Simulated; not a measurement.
# TiCs2F5C, PBE: a self-consistent calculation at fixed positions

Program: an electronic-structure code (development build), plane waves with its own PAW datasets. The cell is a crystal's, with a point defect. It was generated, and needn't be a real material.

## Input

Lengths are in Å, energies in eV and positions fractional. Keys for the starting density, mixing and convergence are left out.

```yaml
crystal:
  lattice:
    - [6.300649, 0.131659, -0.26705]
    - [-3.036304, 5.498782, 0.112916]
    - [-0.215085, -0.019166, 5.14496]
  atoms:
    - { symbol: Ti, position: [0.000755, 0.996198, 0.995712] }
    - { symbol: Cs, position: [0.670242, 0.333735, 0.313746] }
    - { symbol: Cs, position: [0.333931, 0.667437, 0.703362] }
    - { symbol: F, position: [0.145802, 0.854811, 0.201554] }
    - { symbol: F, position: [0.147476, 0.294451, 0.206423] }
    - { symbol: F, position: [0.714692, 0.861422, 0.209796] }
    - { symbol: C, position: [0.852613, 0.138685, 0.788517] }
    - { symbol: F, position: [0.282471, 0.138688, 0.788286] }
    - { symbol: F, position: [0.857199, 0.714123, 0.789259] }
kpoints:
  mp_grid: { grid: [3, 3, 4], shift: [0.5, 0.0, 0.5] }
magnetization:
  spin_polarized: false
scf:
  occupations: { method: fermi_dirac }
  lower_state_search: "off"
hamiltonian:
  pseudopotentials: { kind: paw }
  xc: pbe
basis:
  ecutwfc: 420
```

## Result

- Free energy: -18137.4447 eV per cell, -2015.2716 eV per atom (its zero depends on the PAW datasets)
- Energy extrapolated to zero smearing: -18137.2771 eV per cell
- Valence electrons: 69
- k-points at the start of the run: 18
- Spin: not polarised

Electrons near each atom are the smooth valence density's integral over a sphere (radii in Å: Ti 1.40, Cs 1.40, F 0.96, C 1.06). The spheres may overlap, only waves up to 11 Å⁻¹ are summed, and the values aren't ionic charges.

| Atom | Electrons |
|---|---|
| Ti 1 | 12.28 |
| Cs 2 | 6.69 |
| Cs 3 | 6.69 |
| F 4 | 6.74 |
| F 5 | 6.67 |
| F 6 | 6.66 |
| C 7 | 3.37 |
| F 8 | 6.68 |
| F 9 | 6.70 |

Long-wave Fourier components of the smooth valence density, as its integral over the cell times exp(-iG·r), in electrons:

| h k l | d, Å | Re | Im |
|---|---|---|---|
| 1 0 0 | 5.567 | 15.1 | -2.63 |
| 0 1 0 | 5.561 | 15.1 | 2.94 |
| 1 -1 0 | 5.375 | 17.2 | -3.11 |
| 0 0 1 | 5.131 | 14.8 | -2.47 |
| 1 0 -1 | 3.926 | 9.93 | 0.10 |
| 1 -1 -1 | 3.847 | 9.87 | -2.02 |
| 0 1 -1 | 3.780 | 15.2 | 2.73 |
| 0 1 1 | 3.762 | 9.69 | 0.13 |
| 1 0 1 | 3.636 | 14.6 | -2.97 |
| 1 -1 1 | 3.589 | 16.2 | 0.60 |
| 1 1 0 | 3.251 | 2.10 | 0.49 |
| 2 -1 0 | 3.140 | 7.67 | -1.80 |
| 1 -2 0 | 3.137 | 7.57 | -1.82 |
| 1 1 -1 | 2.808 | 1.76 | 2.83 |

This state isn't known to be the ground state.
